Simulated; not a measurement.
# Cu2As2Se2, r2SCAN +U: a self-consistent calculation at fixed positions

Program: an electronic-structure code (development build), plane waves with its own PAW datasets. The cell is a known structure type with other elements put in, at an estimated volume. It was generated, and needn't be a real material.

## Input

Lengths are in Å, energies in eV and positions fractional. Keys for the starting density, mixing and convergence are left out.

```yaml
crystal:
  lattice:
    - [0.0, 0.0, 4.839037]
    - [3.474953, 0.0, 0.0]
    - [1.737476, 6.188066, -2.419519]
  atoms:
    - { symbol: Cu, position: [0.6188, 0.8812, 0.2376] }
    - { symbol: Cu, position: [0.3812, 0.1188, 0.7624] }
    - { symbol: As, position: [0.221, 0.5, 0.0] }
    - { symbol: As, position: [0.779, 0.5, 0.0] }
    - { symbol: Se, position: [0.211, 0.789, 0.422] }
    - { symbol: Se, position: [0.789, 0.211, 0.578] }
kpoints:
  mp_grid: { grid: [4, 5, 3], shift: [0.0, 0.5, 0.5] }
magnetization:
  spin_polarized: true
scf:
  occupations: { method: fermi_dirac }
hamiltonian:
  pseudopotentials: { kind: paw }
  xc: r2scan
  hubbard:
    projectors: all-electron-ortho-atomic
    sites:
      - { species: Cu, l: d, u_eff: 4.19 }
      - { species: Se, l: p, u_eff: 0.0 }
    v: [{ species: [Cu, Se], l: [d, p], v: 0.92, r_cut: 3.21 }]
basis:
  ecutwfc: 500
```

## Result

- Free energy: -33944.1574 eV per cell, -5657.3596 eV per atom (its zero depends on the PAW datasets)
- Energy extrapolated to zero smearing: -33944.0885 eV per cell
- Valence electrons: 100
- k-points at the start of the run: 31
- Spin: collinear, with every site's spin moment under 0.01 μB

Electrons near each atom are the smooth valence density's integral over a sphere (radii in Å: Cu 1.40, As 1.40, Se 1.40). The spheres may overlap, only waves up to 11 Å⁻¹ are summed, and the values aren't ionic charges.

| Atom | Electrons |
|---|---|
| Cu 1 | 18.50 |
| Cu 2 | 18.50 |
| As 3 | 14.30 |
| As 4 | 14.30 |
| Se 5 | 14.86 |
| Se 6 | 14.86 |

Long-wave Fourier components of the smooth valence density, as its integral over the cell times exp(-iG·r), in electrons:

| h k l | d, Å | Re | Im |
|---|---|---|---|
| 0 0 1 | 6.188 | 4.13 | 0.00 |
| 1 0 0 | 4.507 | -13.6 | 0.00 |
| 1 0 -1 | 4.507 | -13.6 | 0.00 |
| 0 1 0 | 3.346 | 6.62 | 0.00 |
| 0 1 1 | 3.346 | 6.62 | 0.00 |
| 1 0 1 | 3.139 | 7.17 | 0.00 |
| 1 0 -2 | 3.139 | 7.17 | 0.00 |
| 0 0 2 | 3.094 | 3.48 | 0.00 |
| 1 1 0 | 2.823 | -11.0 | 0.00 |
| 1 -1 -1 | 2.823 | -11.0 | 0.00 |
| 0 1 2 | 2.658 | -48.7 | 0.00 |
| 0 1 -1 | 2.658 | -48.7 | 0.00 |
| 1 1 1 | 2.568 | -22.5 | 0.00 |
| 1 1 -1 | 2.568 | -22.5 | 0.00 |

This state isn't known to be the ground state.
